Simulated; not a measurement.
# La, PBE with spin-orbit coupling: a self-consistent calculation at fixed positions

Program: an electronic-structure code (development build), plane waves with its own PAW datasets. The cell is a known structure type with other elements put in, at an estimated volume. It was generated, and needn't be a real material.

## Input

Lengths are in Å, energies in eV and positions fractional. Keys for the starting density, mixing and convergence are left out.

```yaml
crystal:
  lattice:
    - [-2.057022, 2.057022, 2.057022]
    - [2.057022, -2.057022, 2.057022]
    - [2.057022, 2.057022, -2.057022]
  atoms:
    - { symbol: La, position: [0.0, 0.0, 0.0] }
kpoints:
  mp_grid: { grid: [6, 6, 6], shift: [0.0, 0.0, 0.0] }
magnetization:
  noncollinear: true
  spin_orbit: true
scf:
  occupations: { method: fermi_dirac }
hamiltonian:
  pseudopotentials: { kind: paw_fr }
  xc: pbe
basis:
  ecutwfc: 420
```

## Result

- Free energy: -6255.2825 eV per cell, -6255.2825 eV per atom (its zero depends on the PAW datasets)
- Energy extrapolated to zero smearing: -6255.2365 eV per cell
- Valence electrons: 11
- k-points at the start of the run: 16
- Spin: spinor wavefunctions, with every site's spin moment under 0.01 μB

Electrons near each atom are the smooth valence density's integral over a sphere (radii in Å: La 1.40). The spheres may overlap, only waves up to 11 Å⁻¹ are summed, and the values aren't ionic charges.

| Atom | Electrons |
|---|---|
| La 1 | 8.31 |

Long-wave Fourier components of the smooth valence density, as its integral over the cell times exp(-iG·r), in electrons:

| h k l | d, Å | Re | Im |
|---|---|---|---|
| 0 0 1 | 2.909 | 3.73 | 0.00 |
| 0 1 0 | 2.909 | 3.73 | 0.00 |
| 0 1 -1 | 2.909 | 3.73 | 0.00 |
| 1 0 0 | 2.909 | 3.73 | 0.00 |
| 1 0 -1 | 2.909 | 3.73 | 0.00 |
| 1 -1 0 | 2.909 | 3.73 | 0.00 |
| 1 1 -1 | 2.057 | 1.62 | 0.00 |
| 1 -1 1 | 2.057 | 1.62 | 0.00 |
| 1 -1 -1 | 2.057 | 1.62 | 0.00 |
| 0 1 1 | 1.680 | 0.52 | 0.00 |
| 0 1 -2 | 1.680 | 0.52 | 0.00 |
| 0 2 -1 | 1.680 | 0.52 | 0.00 |
| 1 0 1 | 1.680 | 0.52 | 0.00 |
| 1 0 -2 | 1.680 | 0.52 | 0.00 |

This state isn't known to be the ground state.
